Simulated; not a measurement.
# Ru3B2Ce, PBE with spin-orbit coupling: a self-consistent calculation at fixed positions

Program: an electronic-structure code (development build), plane waves with its own PAW datasets. The cell is strained, with displaced atoms. It was generated, and needn't be a real material.

## Input

Lengths are in Å, energies in eV and positions fractional. Keys for the starting density, mixing and convergence are left out.

```yaml
crystal:
  lattice:
    - [5.51153938, -0.02162388, -0.04412917]
    - [-2.77449651, 4.85020703, 0.06180665]
    - [-0.02388101, 0.02483402, 2.979084]
  atoms:
    - { symbol: Ru, position: [0.4981197, 0.00186757, 0.5066519] }
    - { symbol: Ru, position: [0.50094647, 0.49991689, 0.50748849] }
    - { symbol: Ru, position: [0.99361082, 0.50294039, 0.50294372] }
    - { symbol: B, position: [0.33030208, 0.66146943, 0.99910835] }
    - { symbol: B, position: [0.66746849, 0.33515856, 0.99550304] }
    - { symbol: Ce, position: [0.99925991, 0.00105153, 0.00132719] }
kpoints:
  mp_grid: { grid: [4, 4, 6], shift: [0.5, 0.5, 0.5] }
magnetization:
  noncollinear: true
  spin_orbit: true
scf:
  occupations: { method: cold, width: 0.1776 }
hamiltonian:
  pseudopotentials: { kind: paw_fr }
  xc: pbe
basis:
  ecutwfc: 420
```

## Result

- Free energy: -24536.9952 eV per cell, -4089.4992 eV per atom (its zero depends on the PAW datasets)
- Energy extrapolated to zero smearing: -24536.9995 eV per cell
- Valence electrons: 66
- k-points at the start of the run: 48
- Spin: spinor wavefunctions, with every site's spin moment under 0.01 μB

Electrons near each atom are the smooth valence density's integral over a sphere (radii in Å: Ru 1.40, B 1.15, Ce 1.40). The spheres may overlap, only waves up to 11 Å⁻¹ are summed, and the values aren't ionic charges.

| Atom | Electrons |
|---|---|
| Ru 1 | 15.49 |
| Ru 2 | 15.54 |
| Ru 3 | 15.55 |
| B 4 | 3.15 |
| B 5 | 3.23 |
| Ce 6 | 9.49 |

Long-wave Fourier components of the smooth valence density, as its integral over the cell times exp(-iG·r), in electrons:

| h k l | d, Å | Re | Im |
|---|---|---|---|
| 0 1 0 | 4.839 | -7.27 | 0.00 |
| 1 -1 0 | 4.805 | -7.14 | -1.06 |
| 1 0 0 | 4.773 | -7.16 | 0.47 |
| 0 0 1 | 2.978 | -21.4 | 1.06 |
| 1 -2 0 | 2.793 | -2.78 | 0.46 |
| 1 1 0 | 2.775 | -2.77 | -0.21 |
| 2 -1 0 | 2.755 | -2.76 | -0.40 |
| 1 -1 -1 | 2.557 | 10.4 | 0.92 |
| 0 1 1 | 2.555 | 10.4 | -0.33 |
| 1 0 -1 | 2.533 | 10.3 | 0.35 |
| 1 0 1 | 2.521 | 10.2 | -0.88 |
| 0 1 -1 | 2.518 | 10.1 | 0.16 |
| 1 -1 1 | 2.507 | 10.2 | 0.59 |
| 0 2 0 | 2.419 | 24.8 | -0.49 |

This state isn't known to be the ground state. An open f shell has many self-consistent states, and a run often ends in a higher one.
